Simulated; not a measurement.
# Mg4Pd4Eu4, a composed functional: a self-consistent calculation at fixed positions

Program: an electronic-structure code (development build), plane waves with its own PAW datasets. The cell matches entry 1536950 of the Crystallography Open Database, at 1.003 times its volume per atom.

## Input

Lengths are in Å, energies in eV and positions fractional. Keys for the starting density, mixing and convergence are left out.

```yaml
crystal:
  lattice:
    - [7.546792, 0.0, 0.0]
    - [0.0, 4.407543, 0.0]
    - [0.0, 0.0, 8.672229]
  atoms:
    - { symbol: Mg, position: [0.1368, 0.25, 0.0623] }
    - { symbol: Mg, position: [0.3632, 0.75, 0.5623] }
    - { symbol: Mg, position: [0.6368, 0.25, 0.4377] }
    - { symbol: Mg, position: [0.8632, 0.75, 0.9377] }
    - { symbol: Pd, position: [0.2748, 0.25, 0.37819] }
    - { symbol: Pd, position: [0.2252, 0.75, 0.87819] }
    - { symbol: Pd, position: [0.7748, 0.25, 0.12181] }
    - { symbol: Pd, position: [0.7252, 0.75, 0.62181] }
    - { symbol: Eu, position: [0.0298, 0.25, 0.67711] }
    - { symbol: Eu, position: [0.4702, 0.75, 0.17711] }
    - { symbol: Eu, position: [0.5298, 0.25, 0.82289] }
    - { symbol: Eu, position: [0.9702, 0.75, 0.32289] }
kpoints:
  mp_grid: { grid: [3, 4, 2], shift: [0.5, 0.5, 0.0] }
magnetization:
  spin_polarized: false
scf:
  occupations: { method: fermi_dirac }
  lower_state_search: standard
hamiltonian:
  pseudopotentials: { kind: paw }
  xc: { exchange: r2scan, correlation: pbesol }
basis:
  ecutwfc: 500
```

## Result

- Free energy: -70831.7667 eV per cell, -5902.6472 eV per atom (its zero depends on the PAW datasets)
- Energy extrapolated to zero smearing: -70831.4785 eV per cell
- Valence electrons: 180
- k-points at the start of the run: 12 (the crystal's symmetry wasn't imposed)
- Spin: not polarised

Electrons near each atom are the smooth valence density's integral over a sphere (radii in Å: Mg 1.40, Pd 1.40, Eu 1.40). The spheres may overlap, only waves up to 11 Å⁻¹ are summed, and the values aren't ionic charges.

| Atom | Electrons |
|---|---|
| Mg 1 | 8.98 |
| Mg 2 | 8.98 |
| Mg 3 | 8.98 |
| Mg 4 | 8.98 |
| Pd 5 | 17.30 |
| Pd 6 | 17.30 |
| Pd 7 | 17.30 |
| Pd 8 | 17.30 |
| Eu 9 | 14.65 |
| Eu 10 | 14.65 |
| Eu 11 | 14.65 |
| Eu 12 | 14.65 |

Long-wave Fourier components of the smooth valence density, as its integral over the cell times exp(-iG·r), in electrons:

| h k l | d, Å | Re | Im |
|---|---|---|---|
| 1 0 1 | 5.693 | 4.14 | 0.00 |
| 1 0 -1 | 5.693 | 4.14 | 0.00 |
| 0 0 2 | 4.336 | -4.68 | 0.00 |
| 0 1 1 | 3.929 | -8.75 | 0.00 |
| 0 1 -1 | 3.929 | 8.75 | 0.00 |
| 2 0 0 | 3.773 | -14.2 | 0.00 |
| 1 0 2 | 3.760 | 30.4 | 0.00 |
| 1 0 -2 | 3.760 | -30.4 | 0.00 |
| 1 1 1 | 3.485 | 19.4 | 0.00 |
| 1 1 -1 | 3.485 | 19.4 | 0.00 |
| 1 -1 1 | 3.485 | -19.4 | 0.00 |
| 1 -1 -1 | 3.485 | -19.4 | 0.00 |
| 2 0 1 | 3.460 | 13.7 | 0.00 |
| 2 0 -1 | 3.460 | -13.7 | 0.00 |

This state isn't known to be the ground state.
